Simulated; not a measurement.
# PbCoO3, PBE0: a self-consistent calculation at fixed positions

Program: an electronic-structure code (development build), plane waves with its own PAW datasets. The cell is a known structure type with other elements put in, at an estimated volume. It was generated, and needn't be a real material.

## Input

Lengths are in Å, energies in eV and positions fractional. Keys for the starting density, mixing and convergence are left out.

```yaml
crystal:
  lattice:
    - [3.897174, 0.0, 0.0]
    - [0.0, 3.897174, 0.0]
    - [0.0, 0.0, 3.897174]
  atoms:
    - { symbol: Pb, position: [0.0, 0.0, 0.0] }
    - { symbol: Co, position: [0.5, 0.5, 0.5], spin: 3.0 }
    - { symbol: O, position: [0.0, 0.5, 0.5] }
    - { symbol: O, position: [0.5, 0.0, 0.5] }
    - { symbol: O, position: [0.5, 0.5, 0.0] }
kpoints:
  mp_grid: { grid: [5, 5, 5], shift: [0, 0, 0] }
magnetization:
  spin_polarized: true
scf:
  occupations: { method: fermi_dirac, width: 0.1199 }
hamiltonian:
  pseudopotentials: { kind: paw }
  xc: pbe0
basis:
  ecutwfc: 420
```

## Result

- Free energy: -18729.2512 eV per cell, -3745.8502 eV per atom (its zero depends on the PAW datasets)
- Energy extrapolated to zero smearing: -18729.2440 eV per cell
- Valence electrons: 49
- k-points at the start of the run: 10
- Spin: collinear
- Total spin moment of the cell: about 3.4 μB

Electrons near each atom are the smooth valence density's integral over a sphere (radii in Å: Pb 1.40, Co 1.39, O 0.95). The spheres may overlap, only waves up to 11 Å⁻¹ are summed, and the values aren't ionic charges. The spin moments are the program's own, from other spheres that don't overlap.

| Atom | Electrons | Spin moment, μB |
|---|---|---|
| Pb 1 | 11.71 | 0.05 |
| Co 2 | 17.21 | 2.75 |
| O 3 | 5.65 | 0.15 |
| O 4 | 5.65 | 0.09 |
| O 5 | 5.65 | 0.20 |

Long-wave Fourier components of the smooth valence density, as the integral over the cell of the density times exp(-iG·r), in electrons:

| h k l | d, Å | Re | Im |
|---|---|---|---|
| 0 0 1 | 3.897 | -9.54 | 0.00 |
| 0 1 0 | 3.897 | -9.46 | 0.00 |
| 1 0 0 | 3.897 | -9.50 | 0.00 |
| 0 1 1 | 2.756 | 14.3 | 0.00 |
| 0 1 -1 | 2.756 | 14.3 | 0.00 |
| 1 0 1 | 2.756 | 14.3 | 0.00 |
| 1 0 -1 | 2.756 | 14.2 | 0.00 |
| 1 1 0 | 2.756 | 14.2 | 0.00 |
| 1 -1 0 | 2.756 | 14.2 | 0.00 |
| 1 1 1 | 2.250 | 5.36 | 0.00 |
| 1 1 -1 | 2.250 | 5.41 | 0.00 |
| 1 -1 1 | 2.250 | 5.36 | 0.00 |
| 1 -1 -1 | 2.250 | 5.41 | 0.00 |
| 0 0 2 | 1.949 | 22.1 | 0.00 |

This state isn't known to be the ground state. A hybrid can settle in a wrong state on a partly filled d or f shell, so these values are doubtful.
